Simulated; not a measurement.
# Rb4Ga4H8, PBE: a self-consistent calculation at fixed positions

Program: an electronic-structure code (development build), plane waves with its own PAW datasets. The cell is strained, with displaced atoms. It was generated, and needn't be a real material.

## Input

Lengths are in Å, energies in eV and positions fractional. Keys for the starting density, mixing and convergence are left out.

```yaml
crystal:
  lattice:
    - [7.096384, -0.119487, 0.046593]
    - [-0.071879, 4.406777, -0.011536]
    - [0.059677, -0.024561, 9.106635]
  atoms:
    - { symbol: Rb, position: [0.39045, 0.25921, 0.186308] }
    - { symbol: Rb, position: [0.113073, 0.750212, 0.669764] }
    - { symbol: Rb, position: [0.881975, 0.243023, 0.332321] }
    - { symbol: Rb, position: [0.635191, 0.744332, 0.822323] }
    - { symbol: Ga, position: [0.433574, 0.238375, 0.537197] }
    - { symbol: Ga, position: [0.061097, 0.729071, 0.046497] }
    - { symbol: Ga, position: [0.927852, 0.239917, 0.968372] }
    - { symbol: Ga, position: [0.547275, 0.751225, 0.45687] }
    - { symbol: H, position: [0.228075, 0.247441, 0.473217] }
    - { symbol: H, position: [0.285432, 0.744013, 0.972972] }
    - { symbol: H, position: [0.727193, 0.226339, 0.014374] }
    - { symbol: H, position: [0.775876, 0.726376, 0.520684] }
    - { symbol: H, position: [0.110576, 0.7446, 0.20045] }
    - { symbol: H, position: [0.391265, 0.271354, 0.70781] }
    - { symbol: H, position: [0.620402, 0.733849, 0.285412] }
    - { symbol: H, position: [0.900529, 0.208197, 0.80428] }
kpoints:
  mp_grid: { grid: [3, 4, 2], shift: [0.0, 0.0, 0.0] }
magnetization:
  spin_polarized: false
scf:
  occupations: { method: fermi_dirac }
  lower_state_search: "off"
hamiltonian:
  pseudopotentials: { kind: paw }
  xc: pbe
basis:
  ecutwfc: 420
```

## Result

- Free energy: -28330.6055 eV per cell, -1770.6628 eV per atom (its zero depends on the PAW datasets)
- Energy extrapolated to zero smearing: -28330.6052 eV per cell
- Valence electrons: 96
- k-points at the start of the run: 14
- Spin: not polarised

Electrons near each atom are the smooth valence density's integral over a sphere (radii in Å: Rb 1.40, Ga 1.40, H 0.66). The spheres may overlap, only waves up to 11 Å⁻¹ are summed, and the values aren't ionic charges.

| Atom | Electrons |
|---|---|
| Rb 1 | 7.49 |
| Rb 2 | 7.47 |
| Rb 3 | 7.48 |
| Rb 4 | 7.49 |
| Ga 5 | 12.51 |
| Ga 6 | 12.49 |
| Ga 7 | 12.64 |
| Ga 8 | 12.36 |
| H 9 | 0.70 |
| H 10 | 0.66 |
| H 11 | 0.74 |
| H 12 | 0.66 |
| H 13 | 0.75 |
| H 14 | 0.69 |
| H 15 | 0.67 |
| H 16 | 0.72 |

Long-wave Fourier components of the smooth valence density, as its integral over the cell times exp(-iG·r), in electrons:

| h k l | d, Å | Re | Im |
|---|---|---|---|
| 0 0 1 | 9.106 | -0.96 | -1.68 |
| 1 0 0 | 7.093 | -0.02 | 0.47 |
| 1 0 1 | 5.631 | 31.7 | 2.97 |
| 1 0 -1 | 5.561 | 33.4 | 2.12 |
| 0 0 2 | 4.553 | 24.5 | -0.36 |
| 0 1 0 | 4.405 | -0.16 | 0.01 |
| 0 1 -1 | 3.973 | 5.39 | -0.64 |
| 0 1 1 | 3.958 | -8.25 | 0.90 |
| 1 0 2 | 3.854 | -18.8 | -2.54 |
| 1 0 -2 | 3.809 | 19.7 | 2.06 |
| 1 -1 0 | 3.799 | -1.26 | 0.44 |
| 1 1 0 | 3.688 | 0.13 | 1.33 |
| 2 0 0 | 3.546 | 27.1 | 2.86 |
| 1 -1 1 | 3.520 | -11.3 | 2.13 |

This state isn't known to be the ground state.
